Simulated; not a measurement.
# O3SrZr, RPBE: a self-consistent calculation at fixed positions

Program: an electronic-structure code (development build), plane waves with its own PAW datasets. The cell is disordered. It was generated, and needn't be a real material.

## Input

Lengths are in Å, energies in eV and positions fractional. Keys for the starting density, mixing and convergence are left out.

```yaml
crystal:
  lattice:
    - [3.906055, -0.067697, 0.009738]
    - [-0.184019, 3.499951, 0.464344]
    - [0.217698, 0.361156, 5.034559]
  atoms:
    - { symbol: O, position: [0.646575, 0.993377, 0.38175] }
    - { symbol: O, position: [0.299547, 0.742016, 0.557555] }
    - { symbol: O, position: [0.496114, 0.377371, 0.227196] }
    - { symbol: Sr, position: [0.577859, 0.202131, 0.797139] }
    - { symbol: Zr, position: [0.024696, 0.68906, 0.17216] }
kpoints:
  mp_grid: { grid: [5, 5, 4], shift: [0.0, 0.5, 0.5] }
magnetization:
  spin_polarized: false
scf:
  occupations: { method: fermi_dirac }
  lower_state_search: "off"
hamiltonian:
  pseudopotentials: { kind: paw }
  xc: rpbe
basis:
  ecutwfc: 420
```

## Result

- Free energy: -9444.5301 eV per cell, -1888.9060 eV per atom (its zero depends on the PAW datasets)
- Energy extrapolated to zero smearing: -9444.4795 eV per cell
- Valence electrons: 40
- k-points at the start of the run: 50
- Spin: not polarised

Electrons near each atom are the smooth valence density's integral over a sphere (radii in Å: O 0.95, Sr 1.40, Zr 1.40). The spheres may overlap, only waves up to 11 Å⁻¹ are summed, and the values aren't ionic charges.

| Atom | Electrons |
|---|---|
| O 1 | 5.64 |
| O 2 | 5.58 |
| O 3 | 5.71 |
| Sr 4 | 8.34 |
| Zr 5 | 10.10 |

Long-wave Fourier components of the smooth valence density, as the integral over the cell of the density times exp(-iG·r), in electrons:

| h k l | d, Å | Re | Im |
|---|---|---|---|
| 0 0 1 | 4.942 | -1.97 | -7.95 |
| 1 0 0 | 3.890 | -7.31 | 0.63 |
| 0 1 0 | 3.454 | 0.06 | 2.68 |
| 1 0 1 | 3.149 | 5.14 | -2.16 |
| 0 1 1 | 3.147 | 0.81 | -0.03 |
| 1 0 -1 | 2.972 | 3.11 | 4.99 |
| 1 -1 0 | 2.691 | -8.43 | -5.16 |
| 0 1 -1 | 2.594 | -7.23 | -6.23 |
| 1 -1 -1 | 2.489 | 5.47 | -3.39 |
| 1 1 0 | 2.487 | 3.77 | 12.7 |
| 0 0 2 | 2.471 | -5.95 | -1.84 |
| 1 1 1 | 2.406 | 3.92 | 3.87 |
| 1 -1 1 | 2.255 | 1.45 | -8.57 |
| 0 1 2 | 2.236 | 8.72 | 10.9 |

This state isn't known to be the ground state.
